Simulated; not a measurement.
# U2O4, PBE: a self-consistent calculation at fixed positions

Program: an electronic-structure code (development build), plane waves with its own PAW datasets. The cell is a known structure type with other elements put in, at an estimated volume. It was generated, and needn't be a real material.

## Input

Lengths are in Å, energies in eV and positions fractional. Keys for the starting density, mixing and convergence are left out.

```yaml
crystal:
  lattice:
    - [5.198554, 0.0, 0.0]
    - [0.0, 5.198554, 0.0]
    - [0.0, 0.0, 3.251845]
  atoms:
    - { symbol: U, position: [0.0, 0.0, 0.0] }
    - { symbol: U, position: [0.5, 0.5, 0.5] }
    - { symbol: O, position: [0.2924, 0.2924, 0.0] }
    - { symbol: O, position: [0.2076, 0.7924, 0.5] }
    - { symbol: O, position: [0.7076, 0.7076, 0.0] }
    - { symbol: O, position: [0.7924, 0.2076, 0.5] }
kpoints:
  mp_grid: { grid: [4, 4, 6], shift: [0.5, 0.5, 0.0] }
magnetization:
  spin_polarized: false
scf:
  occupations: { method: fermi_dirac, width: 0.0103 }
  lower_state_search: "off"
hamiltonian:
  pseudopotentials: { kind: paw }
  xc: pbe
basis:
  ecutwfc: 420
```

## Result

- Free energy: -30458.4175 eV per cell, -5076.4029 eV per atom (its zero depends on the PAW datasets)
- Energy extrapolated to zero smearing: -30458.4173 eV per cell
- Valence electrons: 52
- k-points at the start of the run: 12
- Spin: not polarised

Electrons near each atom are the smooth valence density's integral over a sphere (radii in Å: U 1.40, O 0.95). The spheres may overlap, only waves up to 11 Å⁻¹ are summed, and the values aren't ionic charges.

| Atom | Electrons |
|---|---|
| U 1 | 11.27 |
| U 2 | 11.27 |
| O 3 | 5.78 |
| O 4 | 5.78 |
| O 5 | 5.78 |
| O 6 | 5.78 |

Long-wave Fourier components of the smooth valence density, as the integral over the cell of the density times exp(-iG·r), in electrons:

| h k l | d, Å | Re | Im |
|---|---|---|---|
| 1 1 0 | 3.676 | 16.0 | 0.00 |
| 1 -1 0 | 3.676 | 16.0 | 0.00 |
| 0 1 1 | 2.757 | 4.89 | 0.00 |
| 0 1 -1 | 2.757 | 4.89 | 0.00 |
| 1 0 1 | 2.757 | 4.89 | 0.00 |
| 1 0 -1 | 2.757 | 4.89 | 0.00 |
| 0 2 0 | 2.599 | -5.34 | 0.00 |
| 2 0 0 | 2.599 | -5.34 | 0.00 |
| 1 1 1 | 2.436 | -14.3 | 0.00 |
| 1 1 -1 | 2.436 | -14.3 | 0.00 |
| 1 -1 1 | 2.436 | 14.3 | 0.00 |
| 1 -1 -1 | 2.436 | 14.3 | 0.00 |
| 1 2 0 | 2.325 | 7.17 | 0.00 |
| 1 -2 0 | 2.325 | -7.17 | 0.00 |

This state isn't known to be the ground state.
